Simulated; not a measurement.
# Lu2Si2O7, PBE: a self-consistent calculation at fixed positions

Program: an electronic-structure code (development build), plane waves with its own PAW datasets. The cell is a slab in vacuum. It was generated, and needn't be a real material.

## Input

Lengths are in Å, energies in eV and positions fractional. Keys for the starting density, mixing and convergence are left out.

```yaml
crystal:
  lattice:
    - [4.763395, 0.0, 0.0]
    - [0.851565, 5.701104, 0.0]
    - [0.0, 0.0, 19.72664049]
  atoms:
    - { symbol: Lu, position: [0.11203, 0.148116, 0.60462273] }
    - { symbol: Lu, position: [0.058657, 0.610912, 0.50021916] }
    - { symbol: Si, position: [0.665623, 0.146374, 0.47540071] }
    - { symbol: Si, position: [0.563681, 0.589426, 0.61353498] }
    - { symbol: O, position: [0.495945, 0.952945, 0.42298632] }
    - { symbol: O, position: [0.400172, 0.30345, 0.52681098] }
    - { symbol: O, position: [0.785907, 0.479523, 0.5765352] }
    - { symbol: O, position: [0.822401, 0.352976, 0.4414395] }
    - { symbol: O, position: [0.343068, 0.772945, 0.59747511] }
    - { symbol: O, position: [0.213819, 0.554654, 0.38646502] }
    - { symbol: O, position: [0.887119, 0.971939, 0.51488024] }
kpoints:
  mp_grid: { grid: [4, 3, 1], shift: [0.5, 0.5, 0.0] }
magnetization:
  spin_polarized: false
scf:
  occupations: { method: fermi_dirac }
hamiltonian:
  pseudopotentials: { kind: paw }
  xc: pbe
basis:
  ecutwfc: 420
```

## Result

- Free energy: -34706.7115 eV per cell, -3155.1556 eV per atom (its zero depends on the PAW datasets)
- Energy extrapolated to zero smearing: -34706.5408 eV per cell
- Valence electrons: 100
- k-points at the start of the run: 6
- Spin: not polarised

Electrons near each atom are the smooth valence density's integral over a sphere (radii in Å: Lu 1.40, Si 1.40, O 0.95). The spheres may overlap, only waves up to 11 Å⁻¹ are summed, and the values aren't ionic charges.

| Atom | Electrons |
|---|---|
| Lu 1 | 22.69 |
| Lu 2 | 22.94 |
| Si 3 | 6.44 |
| Si 4 | 7.69 |
| O 5 | 5.46 |
| O 6 | 5.74 |
| O 7 | 6.08 |
| O 8 | 5.70 |
| O 9 | 5.98 |
| O 10 | 5.19 |
| O 11 | 5.90 |

Long-wave Fourier components of the smooth valence density, as its integral over the cell times exp(-iG·r), in electrons:

| h k l | d, Å | Re | Im |
|---|---|---|---|
| 0 0 1 | 19.727 | -88.2 | 15.6 |
| 0 0 2 | 9.863 | 58.7 | -23.9 |
| 0 0 3 | 6.575 | -24.5 | 21.8 |
| 0 1 0 | 5.701 | -9.01 | -4.59 |
| 0 1 1 | 5.477 | 17.2 | 8.64 |
| 0 1 -1 | 5.477 | 1.96 | -3.70 |
| 0 1 2 | 4.936 | -22.8 | -6.13 |
| 0 1 -2 | 4.936 | 0.42 | 12.1 |
| 0 0 4 | 4.932 | -0.95 | -11.8 |
| 1 0 0 | 4.711 | 27.9 | -17.5 |
| 1 0 1 | 4.582 | -19.3 | 21.3 |
| 1 0 -1 | 4.582 | -32.2 | 6.07 |
| 0 1 3 | 4.308 | 23.8 | -2.38 |
| 0 1 -3 | 4.308 | 3.27 | -16.8 |

This state isn't known to be the ground state.
